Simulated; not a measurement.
# NiN2Br2, B3LYP: a self-consistent calculation at fixed positions

Program: an electronic-structure code (development build), plane waves with its own PAW datasets. The cell is a known structure type with other elements put in, at an estimated volume. It was generated, and needn't be a real material.

## Input

Lengths are in Å, energies in eV and positions fractional. Keys for the starting density, mixing and convergence are left out.

```yaml
crystal:
  lattice:
    - [4.04820403, 4.04820403, 0.0]
    - [4.04820403, -4.04820403, 0.0]
    - [0.0, 0.0, -3.91089709]
  atoms:
    - { symbol: Ni, position: [0.0, 0.0, 0.0], spin: 2.0 }
    - { symbol: "N", position: [0.25, 0.75, 0.0] }
    - { symbol: "N", position: [0.75, 0.25, 0.0] }
    - { symbol: Br, position: [0.233, 0.233, 0.5] }
    - { symbol: Br, position: [0.767, 0.767, 0.5] }
kpoints:
  mp_grid: { grid: [3, 3, 5], shift: [0, 0, 0] }
magnetization:
  spin_polarized: true
scf:
  occupations: { method: fermi_dirac }
hamiltonian:
  pseudopotentials: { kind: paw }
  xc: b3lyp
basis:
  ecutwfc: 420
```

## Result

- Free energy: -12197.3309 eV per cell, -2439.4662 eV per atom (its zero depends on the PAW datasets)
- Energy extrapolated to zero smearing: -12197.3308 eV per cell
- Valence electrons: 42
- k-points at the start of the run: 12
- Spin: collinear
- Total spin moment of the cell: about -4.0 μB

Electrons near each atom are the smooth valence density's integral over a sphere (radii in Å: Ni 1.38, N 1.02, Br 1.40). The spheres may overlap, only waves up to 11 Å⁻¹ are summed, and the values aren't ionic charges. The spin moments are the program's own, from other spheres that don't overlap.

| Atom | Electrons | Spin moment, μB |
|---|---|---|
| Ni 1 | 17.18 | 1.26 |
| N 2 | 4.14 | -2.00 |
| N 3 | 4.14 | -2.00 |
| Br 4 | 5.96 | -0.06 |
| Br 5 | 5.96 | -0.06 |

Long-wave Fourier components of the smooth valence density, as its integral over the cell times exp(-iG·r), in electrons:

| h k l | d, Å | Re | Im |
|---|---|---|---|
| 0 1 0 | 5.725 | 17.5 | 0.00 |
| 1 0 0 | 5.725 | 17.5 | 0.00 |
| 1 1 0 | 4.048 | 14.2 | 0.00 |
| 1 -1 0 | 4.048 | 15.8 | 0.00 |
| 0 0 1 | 3.911 | 14.0 | 0.00 |
| 0 1 1 | 3.229 | 13.2 | 0.00 |
| 0 1 -1 | 3.229 | 13.2 | 0.00 |
| 1 0 1 | 3.229 | 13.2 | 0.00 |
| 1 0 -1 | 3.229 | 13.2 | 0.00 |
| 0 2 0 | 2.862 | 2.10 | 0.00 |
| 2 0 0 | 2.862 | 2.10 | 0.00 |
| 1 1 1 | 2.813 | 23.9 | 0.00 |
| 1 1 -1 | 2.813 | 23.9 | 0.00 |
| 1 -1 1 | 2.813 | 2.10 | 0.00 |

This state isn't known to be the ground state.
